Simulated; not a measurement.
# Pb2Se2, PBE: a self-consistent calculation at fixed positions

Program: an electronic-structure code (development build), plane waves with its own PAW datasets. The cell is strained, with displaced atoms. It was generated, and needn't be a real material.

## Input

Lengths are in Å, energies in eV and positions fractional. Keys for the starting density, mixing and convergence are left out.

```yaml
crystal:
  lattice:
    - [-3.054495, 6.047048, 3.066334]
    - [3.034154, 0.006348, 3.033297]
    - [3.057082, 3.033107, -0.016579]
  atoms:
    - { symbol: Pb, position: [0.03266, 0.981421, 0.015734] }
    - { symbol: Pb, position: [0.508849, 0.474701, 0.023278] }
    - { symbol: Se, position: [0.236615, 0.726674, 0.538272] }
    - { symbol: Se, position: [0.765972, 0.254016, 0.487531] }
kpoints:
  mp_grid: { grid: [3, 5, 5], shift: [0.0, 0.0, 0.0] }
magnetization:
  spin_polarized: false
scf:
  occupations: { method: fermi_dirac }
  lower_state_search: "off"
hamiltonian:
  pseudopotentials: { kind: paw }
  xc: pbe
basis:
  ecutwfc: 420
```

## Result

- Free energy: -34753.0010 eV per cell, -8688.2503 eV per atom (its zero depends on the PAW datasets)
- Energy extrapolated to zero smearing: -34753.0003 eV per cell
- Valence electrons: 60
- k-points at the start of the run: 38
- Spin: not polarised

Electrons near each atom are the smooth valence density's integral over a sphere (radii in Å: Pb 1.40, Se 1.40). The spheres may overlap, only waves up to 11 Å⁻¹ are summed, and the values aren't ionic charges.

| Atom | Electrons |
|---|---|
| Pb 1 | 11.92 |
| Pb 2 | 11.86 |
| Se 3 | 15.02 |
| Se 4 | 14.94 |

Long-wave Fourier components of the smooth valence density, as its integral over the cell times exp(-iG·r), in electrons:

| h k l | d, Å | Re | Im |
|---|---|---|---|
| 1 0 0 | 7.041 | 2.51 | -1.78 |
| 0 1 1 | 3.670 | -1.79 | 0.08 |
| 0 1 0 | 3.663 | -2.03 | -0.49 |
| 1 0 1 | 3.663 | 1.43 | -1.02 |
| 0 0 1 | 3.531 | -6.49 | -0.19 |
| 2 0 0 | 3.521 | -7.11 | -4.00 |
| 1 1 1 | 3.505 | -6.89 | -1.28 |
| 1 -1 0 | 3.495 | -7.31 | -2.89 |
| 1 -1 -1 | 3.050 | 36.7 | -1.90 |
| 1 1 0 | 3.050 | 36.7 | 1.26 |
| 2 0 1 | 3.027 | 35.7 | -7.67 |
| 1 0 -1 | 2.814 | -5.17 | -1.75 |
| 2 1 1 | 2.786 | -2.76 | -1.88 |
| 2 -1 0 | 2.779 | -2.69 | -1.47 |

This state isn't known to be the ground state.
